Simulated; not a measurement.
# Fe2Cs2Te2, LDA +U: a self-consistent calculation at fixed positions

Program: an electronic-structure code (development build), plane waves with its own PAW datasets. The cell is a known structure type with other elements put in, then strained and with its atoms displaced. It was generated, and needn't be a real material.

## Input

Lengths are in Å, energies in eV and positions fractional. Keys for the starting density, mixing and convergence are left out.

```yaml
crystal:
  lattice:
    - [4.839323, 0.015075, -0.012711]
    - [0.015075, 4.831703, -0.027202]
    - [-0.020634, -0.044157, 7.829322]
  atoms:
    - { symbol: Fe, position: [0.80227, 0.252252, 0.504573], spin: 4.0 }
    - { symbol: Fe, position: [0.27799, 0.714329, 0.504392], spin: 4.0 }
    - { symbol: Cs, position: [0.312618, 0.233815, 0.189734], spin: 0.0 }
    - { symbol: Cs, position: [0.73908, 0.721703, 0.84991], spin: 0.0 }
    - { symbol: Te, position: [0.2147, 0.248557, 0.712557], spin: 0.0 }
    - { symbol: Te, position: [0.801513, 0.690603, 0.268086], spin: 0.0 }
kpoints:
  mp_grid: { grid: [4, 4, 3], shift: [0.5, 0.5, 0.0] }
magnetization:
  spin_polarized: true
scf:
  occupations: { method: fermi_dirac }
hamiltonian:
  pseudopotentials: { kind: paw }
  xc: lda
  hubbard:
    projectors: all-electron-ortho-atomic
    sites: [{ species: Fe, l: d, u: 2.22, j: 0.44 }]
basis:
  ecutwfc: 420
```

## Result

- Free energy: -33501.5528 eV per cell, -5583.5921 eV per atom (its zero depends on the PAW datasets)
- Energy extrapolated to zero smearing: -33501.5473 eV per cell
- Valence electrons: 82
- k-points at the start of the run: 24
- Spin: collinear
- Total spin moment of the cell: about 6.0 μB

Electrons near each atom are the smooth valence density's integral over a sphere (radii in Å: Fe 1.40, Cs 1.40, Te 1.40). The spheres may overlap, only waves up to 11 Å⁻¹ are summed, and the values aren't ionic charges. The spin moments are the program's own, from other spheres that don't overlap.

| Atom | Electrons | Spin moment, μB |
|---|---|---|
| Fe 1 | 15.16 | 2.75 |
| Fe 2 | 15.05 | 2.89 |
| Cs 3 | 6.74 | 0.01 |
| Cs 4 | 6.72 | 0.01 |
| Te 5 | 14.21 | 0.00 |
| Te 6 | 14.20 | 0.00 |

Long-wave Fourier components of the smooth valence density, as its integral over the cell times exp(-iG·r), in electrons:

| h k l | d, Å | Re | Im |
|---|---|---|---|
| 0 0 1 | 7.829 | -28.2 | -0.38 |
| 1 0 0 | 4.839 | 6.40 | -0.41 |
| 0 1 0 | 4.831 | -8.28 | -1.30 |
| 0 1 -1 | 4.132 | -10.9 | -0.31 |
| 1 0 -1 | 4.126 | -18.2 | 2.78 |
| 1 0 1 | 4.107 | 10.5 | 3.37 |
| 0 1 1 | 4.091 | 17.4 | 5.99 |
| 0 0 2 | 3.914 | -0.51 | -2.92 |
| 1 1 0 | 3.430 | -4.31 | -6.32 |
| 1 -1 0 | 3.409 | 2.43 | 1.83 |
| 1 1 -1 | 3.155 | -25.9 | 2.39 |
| 1 -1 1 | 3.130 | 12.2 | -7.57 |
| 1 1 1 | 3.128 | -19.2 | 5.24 |
| 1 -1 -1 | 3.120 | 31.4 | -9.88 |

This state isn't known to be the ground state.
